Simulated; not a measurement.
# YRh, PBE: a self-consistent calculation at fixed positions

Program: an electronic-structure code (development build), plane waves with its own PAW datasets. The cell is a known structure type with other elements put in, at an estimated volume. It was generated, and needn't be a real material.

## Input

Lengths are in Å, energies in eV and positions fractional. Keys for the starting density, mixing and convergence are left out.

```yaml
crystal:
  lattice:
    - [3.37656, 0.0, 0.0]
    - [0.0, 3.37656, 0.0]
    - [0.0, 0.0, 3.37656]
  atoms:
    - { symbol: "Y", position: [0.0, 0.0, 0.0] }
    - { symbol: Rh, position: [0.5, 0.5, 0.5] }
kpoints:
  mp_grid: { grid: [5, 5, 5], shift: [0.0, 0.0, 0.0] }
magnetization:
  spin_polarized: false
scf:
  occupations: { method: fermi_dirac }
  lower_state_search: "off"
hamiltonian:
  pseudopotentials: { kind: paw }
  xc: pbe
basis:
  ecutwfc: 420
```

## Result

- Free energy: -10253.3053 eV per cell, -5126.6527 eV per atom (its zero depends on the PAW datasets)
- Energy extrapolated to zero smearing: -10253.3011 eV per cell
- Valence electrons: 28
- k-points at the start of the run: 10
- Spin: not polarised

Electrons near each atom are the smooth valence density's integral over a sphere (radii in Å: Y 1.40, Rh 1.40). The spheres may overlap, only waves up to 11 Å⁻¹ are summed, and the values aren't ionic charges.

| Atom | Electrons |
|---|---|
| Y 1 | 9.06 |
| Rh 2 | 16.29 |

Long-wave Fourier components of the smooth valence density, as its integral over the cell times exp(-iG·r), in electrons:

| h k l | d, Å | Re | Im |
|---|---|---|---|
| 0 0 1 | 3.377 | -5.80 | 0.00 |
| 0 1 0 | 3.377 | -5.80 | 0.00 |
| 1 0 0 | 3.377 | -5.80 | 0.00 |
| 0 1 1 | 2.388 | 12.4 | 0.00 |
| 0 1 -1 | 2.388 | 12.4 | 0.00 |
| 1 0 1 | 2.388 | 12.4 | 0.00 |
| 1 0 -1 | 2.388 | 12.4 | 0.00 |
| 1 1 0 | 2.388 | 12.4 | 0.00 |
| 1 -1 0 | 2.388 | 12.4 | 0.00 |
| 1 1 1 | 1.950 | -3.61 | 0.00 |
| 1 1 -1 | 1.950 | -3.61 | 0.00 |
| 1 -1 1 | 1.950 | -3.61 | 0.00 |
| 1 -1 -1 | 1.950 | -3.61 | 0.00 |
| 0 0 2 | 1.688 | 6.75 | 0.00 |

This state isn't known to be the ground state.
